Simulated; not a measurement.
# HONa, PBE: a self-consistent calculation at fixed positions

Program: an electronic-structure code (development build), plane waves with its own PAW datasets. The system is an isolated atom, molecule or cluster in a periodic box.

## Input

Lengths are in Å, energies in eV and positions fractional. Keys for the starting density, mixing and convergence are left out.

```yaml
crystal:
  lattice:
    - [9.761127, 0.0, 0.0]
    - [0.0, 9.88544, 0.0]
    - [0.0, 0.0, 10.879318]
  atoms:
    - { symbol: H, position: [0.509386981, 0.482953406, 0.400257356] }
    - { symbol: O, position: [0.445676298, 0.564318076, 0.446571904], spin: 1.0 }
    - { symbol: Na, position: [0.554323702, 0.435681924, 0.599742644], spin: 1.0 }
kpoints:
  mp_grid: { grid: [1, 1, 1], shift: [0.0, 0.0, 0.0] }
magnetization:
  spin_polarized: true
scf:
  occupations: { method: fermi_dirac }
hamiltonian:
  pseudopotentials: { kind: paw }
  xc: pbe
basis:
  ecutwfc: 420
```

## Result

- Free energy: -2068.0434 eV per cell, -689.3478 eV per atom (its zero depends on the PAW datasets)
- Energy extrapolated to zero smearing: -2068.0428 eV per cell
- Valence electrons: 16
- k-points at the start of the run: 1
- Spin: collinear, with every site's spin moment under 0.01 μB

Electrons near each atom are the smooth valence density's integral over a sphere (radii in Å: H 0.66, O 0.95, Na 1.40). The spheres may overlap, only waves up to 11 Å⁻¹ are summed, and the values aren't ionic charges.

| Atom | Electrons |
|---|---|
| H 1 | 0.76 |
| O 2 | 5.53 |
| Na 3 | 8.17 |

Long-wave Fourier components of the smooth valence density, as its integral over the cell times exp(-iG·r), in electrons:

| h k l | d, Å | Re | Im |
|---|---|---|---|
| 0 0 1 | 10.879 | -13.5 | 2.10 |
| 0 1 0 | 9.885 | -14.3 | -0.68 |
| 1 0 0 | 9.761 | -14.6 | 0.55 |
| 0 1 1 | 7.316 | 14.7 | -1.66 |
| 0 1 -1 | 7.316 | 9.53 | 2.17 |
| 1 0 1 | 7.265 | 10.2 | -2.17 |
| 1 0 -1 | 7.265 | 14.6 | 1.77 |
| 1 1 0 | 6.946 | 14.9 | 0.14 |
| 1 -1 0 | 6.946 | 11.3 | -1.20 |
| 1 1 1 | 5.854 | -13.0 | 2.07 |
| 1 1 -1 | 5.854 | -12.2 | -2.20 |
| 1 -1 1 | 5.854 | -5.22 | 1.93 |
| 1 -1 -1 | 5.854 | -13.9 | -0.98 |
| 0 0 2 | 5.440 | 7.40 | -2.94 |

This state isn't known to be the ground state.
